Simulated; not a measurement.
# Pd4Cd4, r2SCANh: a self-consistent calculation at fixed positions

Program: an electronic-structure code (development build), plane waves with its own PAW datasets. The cell is a known structure type with other elements put in, at an estimated volume. It was generated, and needn't be a real material.

## Input

Lengths are in Å, energies in eV and positions fractional. Keys for the starting density, mixing and convergence are left out.

```yaml
crystal:
  lattice:
    - [5.191669, 0.0, 0.0]
    - [0.0, 5.191669, 0.0]
    - [0.0, 0.0, 5.191669]
  atoms:
    - { symbol: Pd, position: [0.3924, 0.3924, 0.3924] }
    - { symbol: Pd, position: [0.1076, 0.6076, 0.8924] }
    - { symbol: Pd, position: [0.8924, 0.1076, 0.6076] }
    - { symbol: Pd, position: [0.6076, 0.8924, 0.1076] }
    - { symbol: Cd, position: [0.09295, 0.09295, 0.09295] }
    - { symbol: Cd, position: [0.40705, 0.90705, 0.59295] }
    - { symbol: Cd, position: [0.59295, 0.40705, 0.90705] }
    - { symbol: Cd, position: [0.90705, 0.59295, 0.40705] }
kpoints:
  mp_grid: { grid: [2, 2, 2], shift: [0, 0, 0] }
magnetization:
  spin_polarized: false
scf:
  occupations: { method: gaussian, width: 0.0273 }
hamiltonian:
  pseudopotentials: { kind: paw }
  xc: r2scanh
basis:
  ecutwfc: 500
```

## Result

The hybrid ran on the mesh above. Its free energy and density were then corrected to a 4×4×4 mesh, by adding the change that an r2SCAN run showed between the two meshes.

- Free energy: -61016.4235 eV per cell, -7627.0529 eV per atom (its zero depends on the PAW datasets)
- Valence electrons: 152
- k-points at the start of the run: 4
- Spin: not polarised

Electrons near each atom are the smooth valence density's integral over a sphere (radii in Å: Pd 1.40, Cd 1.40). The spheres may overlap, only waves up to 11 Å⁻¹ are summed, and the values aren't ionic charges.

| Atom | Electrons |
|---|---|
| Pd 1 | 17.33 |
| Pd 2 | 17.33 |
| Pd 3 | 17.33 |
| Pd 4 | 17.33 |
| Cd 5 | 18.87 |
| Cd 6 | 18.87 |
| Cd 7 | 18.87 |
| Cd 8 | 18.87 |

Long-wave Fourier components of the smooth valence density, as the integral over the cell of the density times exp(-iG·r), in electrons:

| h k l | d, Å | Re | Im |
|---|---|---|---|
| 0 1 1 | 3.671 | 0.00 | -1.63 |
| 0 1 -1 | 3.671 | 0.00 | -1.63 |
| 1 0 1 | 3.671 | 0.00 | -1.63 |
| 1 0 -1 | 3.671 | 0.00 | 1.63 |
| 1 1 0 | 3.671 | 0.00 | -1.63 |
| 1 -1 0 | 3.671 | 0.00 | -1.63 |
| 1 1 1 | 2.997 | 9.08 | 20.5 |
| 1 1 -1 | 2.997 | 9.08 | -20.5 |
| 1 -1 1 | 2.997 | 9.08 | -20.5 |
| 1 -1 -1 | 2.997 | 9.08 | 20.5 |
| 0 0 2 | 2.596 | 27.8 | 0.00 |
| 0 2 0 | 2.596 | 27.8 | 0.00 |
| 2 0 0 | 2.596 | 27.8 | 0.00 |
| 0 1 2 | 2.322 | 0.00 | -61.1 |

This state isn't known to be the ground state.
